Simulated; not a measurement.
# NaCoO2, ωPBEh: a self-consistent calculation at fixed positions

Program: an electronic-structure code (development build), plane waves with its own PAW datasets. The cell is a known structure type with other elements put in, at an estimated volume. It was generated, and needn't be a real material.

## Input

Lengths are in Å, energies in eV and positions fractional. Keys for the starting density, mixing and convergence are left out.

```yaml
crystal:
  lattice:
    - [0.824997, -2.941901, 0.0]
    - [4.832876, 2.941901, 0.0]
    - [0.0, -1.586623, 2.611133]
  atoms:
    - { symbol: Na, position: [0.0, 0.0, 0.0], spin: 0.0 }
    - { symbol: Co, position: [0.5, 0.5, 0.5], spin: 3.0 }
    - { symbol: O, position: [0.222, 0.666, 0.222], spin: 0.0 }
    - { symbol: O, position: [0.778, 0.334, 0.778], spin: 0.0 }
kpoints:
  mp_grid: { grid: [4, 2, 4], shift: [0, 0, 0] }
magnetization:
  spin_polarized: true
scf:
  occupations: { method: cold, width: 0.2468 }
hamiltonian:
  pseudopotentials: { kind: paw }
  xc: wpbeh
basis:
  ecutwfc: 420
```

## Result

The hybrid ran on the mesh above. Its free energy and density were then corrected to a 7×4×7 mesh, by adding the change that a PBE run showed between the two meshes.

- Free energy: -7747.3892 eV per cell, -1936.8473 eV per atom (its zero depends on the PAW datasets)
- Valence electrons: 38
- k-points at the start of the run: 14
- Spin: collinear, with every site's spin moment under 0.01 μB

Electrons near each atom are the smooth valence density's integral over a sphere (radii in Å: Na 1.40, Co 1.39, O 0.95). The spheres may overlap, only waves up to 11 Å⁻¹ are summed, and the values aren't ionic charges.

| Atom | Electrons |
|---|---|
| Na 1 | 8.32 |
| Co 2 | 17.32 |
| O 3 | 5.70 |
| O 4 | 5.70 |

Long-wave Fourier components of the smooth valence density, as its integral over the cell times exp(-iG·r), in electrons:

| h k l | d, Å | Re | Im |
|---|---|---|---|
| 0 1 0 | 5.376 | -12.8 | 0.00 |
| 0 2 0 | 2.688 | 13.8 | 0.00 |
| 0 0 1 | 2.611 | -3.86 | 0.00 |
| 1 0 0 | 2.611 | -3.86 | 0.00 |
| 1 -1 1 | 2.611 | -3.86 | 0.00 |
| 1 0 1 | 2.514 | 10.0 | 0.00 |
| 0 1 -1 | 2.514 | 10.0 | 0.00 |
| 1 -1 0 | 2.514 | 10.0 | 0.00 |
| 0 1 1 | 2.212 | 21.3 | 0.00 |
| 1 1 0 | 2.212 | 21.3 | 0.00 |
| 1 -2 1 | 2.212 | 21.3 | 0.00 |
| 0 2 -1 | 2.046 | 0.43 | 0.00 |
| 1 1 1 | 2.046 | 0.43 | 0.00 |
| 1 -2 0 | 2.046 | 0.43 | 0.00 |

This state isn't known to be the ground state. A hybrid can settle in a wrong state on a partly filled d or f shell, so these values are doubtful.
